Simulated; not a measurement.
# MnO3La, r2SCAN: a self-consistent calculation at fixed positions

Program: an electronic-structure code (development build), plane waves with its own PAW datasets. The cell is a known structure type with other elements put in, at an estimated volume. It was generated, and needn't be a real material.

## Input

Lengths are in Å, energies in eV and positions fractional. Keys for the starting density, mixing and convergence are left out.

```yaml
crystal:
  lattice:
    - [4.08851478, 0.0, 0.0]
    - [0.0, 4.08851478, 0.0]
    - [0.0, 0.0, 4.08851478]
  atoms:
    - { symbol: Mn, position: [0.0, 0.0, 0.0], spin: 4.5 }
    - { symbol: O, position: [0.5, 0.0, 0.0] }
    - { symbol: O, position: [0.0, 0.5, 0.0] }
    - { symbol: O, position: [0.0, 0.0, 0.5] }
    - { symbol: La, position: [0.5, 0.5, 0.5] }
kpoints:
  mp_grid: { grid: [5, 5, 5], shift: [0.5, 0.5, 0.5] }
magnetization:
  spin_polarized: true
scf:
  occupations: { method: fermi_dirac, width: 0.0887 }
hamiltonian:
  pseudopotentials: { kind: paw }
  xc: r2scan
basis:
  ecutwfc: 500
```

## Result

- Free energy: -11880.8494 eV per cell, -2376.1699 eV per atom (its zero depends on the PAW datasets)
- Energy extrapolated to zero smearing: -11880.8441 eV per cell
- Valence electrons: 44
- k-points at the start of the run: 10
- Spin: collinear
- Total spin moment of the cell: about 4.0 μB

Electrons near each atom are the smooth valence density's integral over a sphere (radii in Å: Mn 1.40, O 0.95, La 1.40). The spheres may overlap, only waves up to 11 Å⁻¹ are summed, and the values aren't ionic charges. The spin moments are the program's own, from other spheres that don't overlap.

| Atom | Electrons | Spin moment, μB |
|---|---|---|
| Mn 1 | 14.71 | 3.50 |
| O 2 | 5.66 | 0.01 |
| O 3 | 5.66 | 0.01 |
| O 4 | 5.66 | 0.01 |
| La 5 | 7.93 | 0.01 |

Long-wave Fourier components of the smooth valence density, as its integral over the cell times exp(-iG·r), in electrons:

| h k l | d, Å | Re | Im |
|---|---|---|---|
| 0 0 1 | 4.088 | 11.2 | 0.00 |
| 0 1 0 | 4.088 | 11.2 | 0.00 |
| 1 0 0 | 4.088 | 11.2 | 0.00 |
| 0 1 1 | 2.891 | 9.27 | 0.00 |
| 0 1 -1 | 2.891 | 9.27 | 0.00 |
| 1 0 1 | 2.891 | 9.27 | 0.00 |
| 1 0 -1 | 2.891 | 9.27 | 0.00 |
| 1 1 0 | 2.891 | 9.27 | 0.00 |
| 1 -1 0 | 2.891 | 9.27 | 0.00 |
| 1 1 1 | 2.361 | -4.84 | 0.00 |
| 1 1 -1 | 2.361 | -4.84 | 0.00 |
| 1 -1 1 | 2.361 | -4.84 | 0.00 |
| 1 -1 -1 | 2.361 | -4.84 | 0.00 |
| 0 0 2 | 2.044 | 18.5 | 0.00 |

This state isn't known to be the ground state.
